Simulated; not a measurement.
# Mn2Sn2Ir2CeSi2I2C, PBE: a self-consistent calculation at fixed positions

Program: an electronic-structure code (development build), plane waves with its own PAW datasets. The cell is a stack of two films. It was generated, and needn't be a real material.

## Input

Lengths are in Å, energies in eV and positions fractional. Keys for the starting density, mixing and convergence are left out.

```yaml
crystal:
  lattice:
    - [4.558502, 0.0047, -0.006723]
    - [-0.006409, -6.217422, 0.00369]
    - [-0.014345, -0.005774, 9.72852]
  atoms:
    - { symbol: Mn, position: [0.321015, 0.239527, 0.086824] }
    - { symbol: Mn, position: [0.775677, 0.760462, 0.328908] }
    - { symbol: Sn, position: [0.800867, 0.484809, 0.075128] }
    - { symbol: Sn, position: [0.33298, 0.990779, 0.32284] }
    - { symbol: Ir, position: [0.335749, 0.751969, 0.106785] }
    - { symbol: Ir, position: [0.83529, 0.240878, 0.311311] }
    - { symbol: Ce, position: [0.090512, 0.368006, 0.844175] }
    - { symbol: Si, position: [0.609261, 0.547238, 0.590945] }
    - { symbol: Si, position: [0.615144, 0.092918, 0.596617] }
    - { symbol: I, position: [0.105207, 0.867208, 0.576152] }
    - { symbol: I, position: [0.621757, 0.841674, 0.85356] }
    - { symbol: C, position: [0.140872, 0.833392, 0.864666] }
kpoints:
  mp_grid: { grid: [4, 3, 2], shift: [0.0, 0.5, 0.5] }
magnetization:
  spin_polarized: false
scf:
  occupations: { method: fermi_dirac }
  lower_state_search: "off"
hamiltonian:
  pseudopotentials: { kind: paw }
  xc: pbe
basis:
  ecutwfc: 420
```

## Result

- Free energy: -66825.8800 eV per cell, -5568.8233 eV per atom (its zero depends on the PAW datasets)
- Energy extrapolated to zero smearing: -66825.5128 eV per cell
- Valence electrons: 150
- k-points at the start of the run: 12
- Spin: not polarised

Electrons near each atom are the smooth valence density's integral over a sphere (radii in Å: Mn 1.40, Sn 1.40, Ir 1.40, Ce 1.40, Si 1.40, I 1.40, C 1.06). The spheres may overlap, only waves up to 11 Å⁻¹ are summed, and the values aren't ionic charges.

| Atom | Electrons |
|---|---|
| Mn 1 | 14.21 |
| Mn 2 | 14.16 |
| Sn 3 | 12.47 |
| Sn 4 | 12.52 |
| Ir 5 | 15.78 |
| Ir 6 | 15.66 |
| Ce 7 | 9.40 |
| Si 8 | 2.85 |
| Si 9 | 3.07 |
| I 10 | 15.14 |
| I 11 | 15.10 |
| C 12 | 3.44 |

Long-wave Fourier components of the smooth valence density, as its integral over the cell times exp(-iG·r), in electrons:

| h k l | d, Å | Re | Im |
|---|---|---|---|
| 0 0 1 | 9.729 | 16.1 | -27.1 |
| 0 1 0 | 6.217 | 15.8 | 18.2 |
| 0 1 1 | 5.242 | -30.6 | -5.74 |
| 0 1 -1 | 5.236 | -10.2 | -5.07 |
| 0 0 2 | 4.864 | -5.38 | 3.44 |
| 1 0 0 | 4.559 | 0.48 | -0.61 |
| 1 0 -1 | 4.133 | -19.6 | -13.1 |
| 1 0 1 | 4.123 | -10.2 | -4.76 |
| 0 1 2 | 3.833 | -10.3 | 15.4 |
| 0 1 -2 | 3.829 | -5.93 | -10.8 |
| 1 -1 0 | 3.680 | -6.45 | -7.88 |
| 1 1 0 | 3.673 | -10.4 | -23.9 |
| 1 -1 -1 | 3.445 | 8.26 | 5.81 |
| 1 -1 1 | 3.438 | -13.5 | 18.3 |

This state isn't known to be the ground state.
